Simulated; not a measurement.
# As4Ag2Sr2, PBE: a self-consistent calculation at fixed positions

Program: an electronic-structure code (development build), plane waves with its own PAW datasets. The cell is a known structure type with other elements put in, at an estimated volume. It was generated, and needn't be a real material.

## Input

Lengths are in Å, energies in eV and positions fractional. Keys for the starting density, mixing and convergence are left out.

```yaml
crystal:
  lattice:
    - [4.222446, 0.0, 0.0]
    - [2.111223, -9.645311, 0.0]
    - [0.0, 0.0, -4.59126]
  atoms:
    - { symbol: As, position: [0.942, 0.116, 0.75] }
    - { symbol: As, position: [0.058, 0.884, 0.25] }
    - { symbol: As, position: [0.181, 0.638, 0.75] }
    - { symbol: As, position: [0.819, 0.362, 0.25] }
    - { symbol: Ag, position: [0.062, 0.876, 0.75] }
    - { symbol: Ag, position: [0.938, 0.124, 0.25] }
    - { symbol: Sr, position: [0.32, 0.36, 0.75] }
    - { symbol: Sr, position: [0.68, 0.64, 0.25] }
kpoints:
  mp_grid: { grid: [5, 2, 4], shift: [0.5, 0.0, 0.0] }
magnetization:
  spin_polarized: false
scf:
  occupations: { method: fermi_dirac }
  lower_state_search: "off"
hamiltonian:
  pseudopotentials: { kind: paw }
  xc: pbe
basis:
  ecutwfc: 420
```

## Result

- Free energy: -41692.5270 eV per cell, -5211.5659 eV per atom (its zero depends on the PAW datasets)
- Energy extrapolated to zero smearing: -41692.4443 eV per cell
- Valence electrons: 118
- k-points at the start of the run: 18
- Spin: not polarised

Electrons near each atom are the smooth valence density's integral over a sphere (radii in Å: As 1.40, Ag 1.40, Sr 1.40). The spheres may overlap, only waves up to 11 Å⁻¹ are summed, and the values aren't ionic charges.

| Atom | Electrons |
|---|---|
| As 1 | 14.48 |
| As 2 | 14.48 |
| As 3 | 14.28 |
| As 4 | 14.28 |
| Ag 5 | 18.69 |
| Ag 6 | 18.69 |
| Sr 7 | 8.18 |
| Sr 8 | 8.18 |

Long-wave Fourier components of the smooth valence density, as its integral over the cell times exp(-iG·r), in electrons:

| h k l | d, Å | Re | Im |
|---|---|---|---|
| 0 1 0 | 9.645 | 17.0 | 0.00 |
| 0 2 0 | 4.823 | -3.39 | 0.00 |
| 0 1 1 | 4.146 | -13.8 | 0.00 |
| 0 1 -1 | 4.146 | 13.8 | 0.00 |
| 1 0 0 | 4.125 | 54.6 | 0.00 |
| 1 1 0 | 4.125 | 54.6 | 0.00 |
| 1 2 0 | 3.530 | 10.3 | 0.00 |
| 1 -1 0 | 3.530 | 10.3 | 0.00 |
| 0 2 1 | 3.325 | 5.51 | 0.00 |
| 0 2 -1 | 3.325 | -5.51 | 0.00 |
| 0 3 0 | 3.215 | -3.55 | 0.00 |
| 1 0 1 | 3.068 | 29.6 | 0.00 |
| 1 0 -1 | 3.068 | -29.6 | 0.00 |
| 1 1 1 | 3.068 | -29.6 | 0.00 |

This state isn't known to be the ground state.
